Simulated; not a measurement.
# Tl3Tm, PBE: a self-consistent calculation at fixed positions

Program: an electronic-structure code (development build), plane waves with its own PAW datasets. The cell is a known structure type with other elements put in, at an estimated volume. It was generated, and needn't be a real material.

## Input

Lengths are in Å, energies in eV and positions fractional. Keys for the starting density, mixing and convergence are left out.

```yaml
crystal:
  lattice:
    - [4.582656, 0.0, 0.0]
    - [0.0, 4.582656, 0.0]
    - [0.0, 0.0, 4.582656]
  atoms:
    - { symbol: Tl, position: [0.0, 0.5, 0.5] }
    - { symbol: Tl, position: [0.5, 0.0, 0.5] }
    - { symbol: Tl, position: [0.5, 0.5, 0.0] }
    - { symbol: Tm, position: [0.0, 0.0, 0.0] }
kpoints:
  mp_grid: { grid: [4, 4, 4], shift: [0.5, 0.5, 0.5] }
magnetization:
  spin_polarized: false
scf:
  occupations: { method: fermi_dirac }
  lower_state_search: "off"
hamiltonian:
  pseudopotentials: { kind: paw }
  xc: pbe
basis:
  ecutwfc: 420
```

## Result

- Free energy: -47244.3598 eV per cell, -11811.0899 eV per atom (its zero depends on the PAW datasets)
- Energy extrapolated to zero smearing: -47244.1878 eV per cell
- Valence electrons: 62
- k-points at the start of the run: 4
- Spin: not polarised

Electrons near each atom are the smooth valence density's integral over a sphere (radii in Å: Tl 1.40, Tm 1.40). The spheres may overlap, only waves up to 11 Å⁻¹ are summed, and the values aren't ionic charges.

| Atom | Electrons |
|---|---|
| Tl 1 | 11.40 |
| Tl 2 | 11.40 |
| Tl 3 | 11.40 |
| Tm 4 | 20.89 |

Long-wave Fourier components of the smooth valence density, as its integral over the cell times exp(-iG·r), in electrons:

| h k l | d, Å | Re | Im |
|---|---|---|---|
| 0 0 1 | 4.583 | 9.40 | 0.00 |
| 0 1 0 | 4.583 | 9.40 | 0.00 |
| 1 0 0 | 4.583 | 9.40 | 0.00 |
| 0 1 1 | 3.240 | 8.92 | 0.00 |
| 0 1 -1 | 3.240 | 8.92 | 0.00 |
| 1 0 1 | 3.240 | 8.92 | 0.00 |
| 1 0 -1 | 3.240 | 8.92 | 0.00 |
| 1 1 0 | 3.240 | 8.92 | 0.00 |
| 1 -1 0 | 3.240 | 8.92 | 0.00 |
| 1 1 1 | 2.646 | 32.3 | 0.00 |
| 1 1 -1 | 2.646 | 32.3 | 0.00 |
| 1 -1 1 | 2.646 | 32.3 | 0.00 |
| 1 -1 -1 | 2.646 | 32.3 | 0.00 |
| 0 0 2 | 2.291 | 27.6 | 0.00 |

This state isn't known to be the ground state.
